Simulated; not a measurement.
# Cu2Si2Sr, r2SCAN: a self-consistent calculation at fixed positions

Program: an electronic-structure code (development build), plane waves with its own PAW datasets. The cell is strained, with displaced atoms. It was generated, and needn't be a real material.

## Input

Lengths are in Å, energies in eV and positions fractional. Keys for the starting density, mixing and convergence are left out.

```yaml
crystal:
  lattice:
    - [-0.00255, 4.207499, 0.002575]
    - [4.213795, -0.00255, 0.005733]
    - [2.098797, 2.099409, -5.011093]
  atoms:
    - { symbol: Cu, position: [0.745706, 0.313648, 0.426081] }
    - { symbol: Cu, position: [0.263007, 0.762444, 0.482186] }
    - { symbol: Si, position: [0.368177, 0.385798, 0.275169] }
    - { symbol: Si, position: [0.590246, 0.625257, 0.781701] }
    - { symbol: Sr, position: [0.974965, 0.961772, 0.010868] }
kpoints:
  mp_grid: { grid: [5, 5, 4], shift: [0.5, 0.5, 0.0] }
magnetization:
  spin_polarized: false
scf:
  occupations: { method: fermi_dirac }
  lower_state_search: "off"
hamiltonian:
  pseudopotentials: { kind: paw }
  xc: r2scan
basis:
  ecutwfc: 500
```

## Result

- Free energy: -18096.4639 eV per cell, -3619.2928 eV per atom (its zero depends on the PAW datasets)
- Energy extrapolated to zero smearing: -18096.4382 eV per cell
- Valence electrons: 56
- k-points at the start of the run: 51
- Spin: not polarised

Electrons near each atom are the smooth valence density's integral over a sphere (radii in Å: Cu 1.40, Si 1.40, Sr 1.40). The spheres may overlap, only waves up to 11 Å⁻¹ are summed, and the values aren't ionic charges.

| Atom | Electrons |
|---|---|
| Cu 1 | 18.83 |
| Cu 2 | 18.70 |
| Si 3 | 3.87 |
| Si 4 | 3.24 |
| Sr 5 | 8.16 |

Long-wave Fourier components of the smooth valence density, as the integral over the cell of the density times exp(-iG·r), in electrons:

| h k l | d, Å | Re | Im |
|---|---|---|---|
| 0 0 1 | 5.015 | -25.0 | -10.1 |
| 0 1 0 | 3.889 | -1.95 | 2.77 |
| 1 0 0 | 3.882 | 1.31 | 0.61 |
| 0 1 1 | 3.881 | 2.85 | 1.60 |
| 1 0 1 | 3.878 | 10.6 | 2.59 |
| 1 -1 0 | 2.979 | -21.2 | -6.02 |
| 1 1 1 | 2.976 | -22.6 | 0.61 |
| 0 1 -1 | 2.623 | 12.4 | -3.30 |
| 1 0 -1 | 2.619 | 1.38 | 2.10 |
| 1 0 2 | 2.616 | -4.42 | -5.79 |
| 0 1 2 | 2.616 | 9.57 | 1.79 |
| 1 -1 1 | 2.562 | 25.4 | 11.4 |
| 1 1 0 | 2.562 | 29.4 | -5.57 |
| 1 -1 -1 | 2.560 | 30.6 | -2.04 |

This state isn't known to be the ground state.
